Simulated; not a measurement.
# Pd2Ga4Tm2, PBE +U: a self-consistent calculation at fixed positions

Program: an electronic-structure code (development build), plane waves with its own PAW datasets. The cell is strained, with displaced atoms. It was generated, and needn't be a real material.

## Input

Lengths are in Å, energies in eV and positions fractional. Keys for the starting density, mixing and convergence are left out.

```yaml
crystal:
  lattice:
    - [4.402426, -0.005162, -0.001931]
    - [2.207129, -5.051851, 0.002633]
    - [0.002916, 0.004742, -6.641371]
  atoms:
    - { symbol: Pd, position: [0.788525, 0.39631, 0.751189], spin: 1.0 }
    - { symbol: Pd, position: [0.226212, 0.588787, 0.241723], spin: 1.0 }
    - { symbol: Ga, position: [0.36583, 0.254645, 0.940197] }
    - { symbol: Ga, position: [0.609414, 0.742365, 0.432677] }
    - { symbol: Ga, position: [0.621243, 0.740171, 0.062249] }
    - { symbol: Ga, position: [0.38167, 0.241285, 0.560501] }
    - { symbol: Tm, position: [0.090966, 0.823076, 0.752785], spin: 2.0 }
    - { symbol: Tm, position: [0.914606, 0.172338, 0.249391], spin: 2.0 }
kpoints:
  mp_grid: { grid: [5, 4, 3], shift: [0.5, 0.0, 0.5] }
magnetization:
  spin_polarized: true
scf:
  occupations: { method: fermi_dirac, width: 0.0584 }
hamiltonian:
  pseudopotentials: { kind: paw }
  xc: pbe
  hubbard:
    projectors: all-electron-ortho-atomic
    sites: [{ species: Pd, l: d, u_eff: 1.83 }]
basis:
  ecutwfc: 420
```

## Result

- Free energy: -54905.2938 eV per cell, -6863.1617 eV per atom (its zero depends on the PAW datasets)
- Energy extrapolated to zero smearing: -54905.1740 eV per cell
- Valence electrons: 134
- k-points at the start of the run: 31
- Spin: collinear
- Total spin moment of the cell: about 2.9 μB

Electrons near each atom are the smooth valence density's integral over a sphere (radii in Å: Pd 1.40, Ga 1.40, Tm 1.40). The spheres may overlap, only waves up to 11 Å⁻¹ are summed, and the values aren't ionic charges. The spin moments are the program's own, from other spheres that don't overlap.

| Atom | Electrons | Spin moment, μB |
|---|---|---|
| Pd 1 | 17.47 | 0.00 |
| Pd 2 | 17.51 | 0.00 |
| Ga 3 | 12.17 | 0.00 |
| Ga 4 | 12.19 | 0.00 |
| Ga 5 | 12.20 | 0.00 |
| Ga 6 | 12.15 | 0.00 |
| Tm 7 | 20.84 | 1.40 |
| Tm 8 | 20.84 | 1.40 |

Long-wave Fourier components of the smooth valence density, as its integral over the cell times exp(-iG·r), in electrons:

| h k l | d, Å | Re | Im |
|---|---|---|---|
| 0 0 1 | 6.641 | 1.59 | -0.62 |
| 0 1 0 | 5.049 | -8.30 | -0.94 |
| 1 1 0 | 4.039 | 14.2 | -2.01 |
| 1 0 0 | 4.032 | 6.05 | -1.83 |
| 0 1 -1 | 4.022 | -1.07 | -0.17 |
| 0 1 1 | 4.017 | -1.89 | 1.46 |
| 1 1 1 | 3.451 | -4.84 | 0.46 |
| 1 1 -1 | 3.451 | 4.85 | 1.14 |
| 1 0 1 | 3.449 | 4.14 | 0.84 |
| 1 0 -1 | 3.445 | -1.33 | -2.37 |
| 0 0 2 | 3.321 | -31.3 | -0.30 |
| 0 1 -2 | 2.776 | 4.05 | -0.62 |
| 0 1 2 | 2.773 | 3.42 | 0.54 |
| 1 2 0 | 2.677 | 5.48 | 1.73 |

This state isn't known to be the ground state. An open f shell has many self-consistent states, and a run often ends in a higher one.
